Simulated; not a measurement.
# Pt7PdSi8Nd4, a composed functional: a self-consistent calculation at fixed positions

Program: an electronic-structure code (development build), plane waves with its own PAW datasets. The cell is a crystal's, with a point defect. It was generated, and needn't be a real material.

## Input

Lengths are in Å, energies in eV and positions fractional. Keys for the starting density, mixing and convergence are left out.

```yaml
crystal:
  lattice:
    - [-2.092009, 1.963266, 5.243733]
    - [8.350353, 0.13732, -0.062017]
    - [0.13732, 8.148313, -0.063187]
  atoms:
    - { symbol: Pt, position: [0.527753, 0.133417, 0.601542] }
    - { symbol: Pt, position: [0.513029, 0.614703, 0.646771] }
    - { symbol: Pt, position: [0.50338, 0.123624, 0.108596] }
    - { symbol: Pt, position: [0.522062, 0.649001, 0.108394] }
    - { symbol: Pt, position: [0.500348, 0.383219, 0.885668] }
    - { symbol: Pt, position: [0.468809, 0.866982, 0.895203] }
    - { symbol: Pd, position: [0.473165, 0.36387, 0.359065] }
    - { symbol: Pt, position: [0.520577, 0.869751, 0.342642] }
    - { symbol: Si, position: [0.729857, 0.186459, 0.320059] }
    - { symbol: Si, position: [0.715589, 0.67172, 0.329115] }
    - { symbol: Si, position: [0.770955, 0.186478, 0.805764] }
    - { symbol: Si, position: [0.761007, 0.691662, 0.838807] }
    - { symbol: Si, position: [0.226306, 0.29651, 0.193903] }
    - { symbol: Si, position: [0.257788, 0.824581, 0.19337] }
    - { symbol: Si, position: [0.23431, 0.296882, 0.681918] }
    - { symbol: Si, position: [0.234898, 0.807048, 0.710006] }
    - { symbol: Nd, position: [0.013059, 0.025268, 0.001888] }
    - { symbol: Nd, position: [0.022878, 0.517443, 0.002963] }
    - { symbol: Nd, position: [0.016633, 0.016038, 0.50494] }
    - { symbol: Nd, position: [0.986849, 0.502486, 0.512134] }
kpoints:
  mp_grid: { grid: [4, 3, 3], shift: [0.5, 0.0, 0.5] }
magnetization:
  spin_polarized: false
scf:
  occupations: { method: methfessel_paxton, width: 0.0487 }
  lower_state_search: "off"
hamiltonian:
  pseudopotentials: { kind: paw }
  xc: { exchange: { pbe: 0.89, slater: 0.11 }, correlation: lyp }
basis:
  ecutwfc: 420
```

## Result

- Free energy: -128475.6601 eV per cell, -6423.7830 eV per atom (its zero depends on the PAW datasets)
- Energy extrapolated to zero smearing: -128475.6574 eV per cell
- Valence electrons: 232
- k-points at the start of the run: 18
- Spin: not polarised

Electrons near each atom are the smooth valence density's integral over a sphere (radii in Å: Pt 1.40, Pd 1.40, Si 1.40, Nd 1.40). The spheres may overlap, only waves up to 11 Å⁻¹ are summed, and the values aren't ionic charges.

| Atom | Electrons |
|---|---|
| Pt 1 | 17.30 |
| Pt 2 | 17.19 |
| Pt 3 | 17.32 |
| Pt 4 | 17.44 |
| Pt 5 | 17.21 |
| Pt 6 | 17.36 |
| Pd 7 | 17.68 |
| Pt 8 | 17.35 |
| Si 9 | 4.03 |
| Si 10 | 3.82 |
| Si 11 | 3.71 |
| Si 12 | 4.15 |
| Si 13 | 3.80 |
| Si 14 | 4.18 |
| Si 15 | 3.65 |
| Si 16 | 3.62 |
| Nd 17 | 11.59 |
| Nd 18 | 11.57 |
| Nd 19 | 11.56 |
| Nd 20 | 11.53 |

Long-wave Fourier components of the smooth valence density, as its integral over the cell times exp(-iG·r), in electrons:

| h k l | d, Å | Re | Im |
|---|---|---|---|
| 0 1 0 | 7.716 | 0.19 | -1.05 |
| 0 0 1 | 7.630 | 8.30 | -2.57 |
| 0 1 1 | 5.928 | 0.17 | 1.58 |
| 1 -1 0 | 5.398 | 2.24 | 1.76 |
| 1 0 1 | 5.266 | -6.67 | 0.74 |
| 1 0 0 | 5.243 | -77.6 | 0.03 |
| 0 1 -1 | 5.033 | 1.18 | 14.2 |
| 1 -1 1 | 5.030 | 0.33 | 3.73 |
| 1 -1 -1 | 3.969 | -4.12 | 2.75 |
| 1 -2 0 | 3.897 | 20.8 | 5.36 |
| 1 1 1 | 3.887 | 3.16 | 2.43 |
| 0 2 0 | 3.858 | 16.4 | -6.25 |
| 0 0 2 | 3.815 | 26.5 | -0.91 |
| 1 0 2 | 3.777 | 28.2 | -3.89 |

This state isn't known to be the ground state.
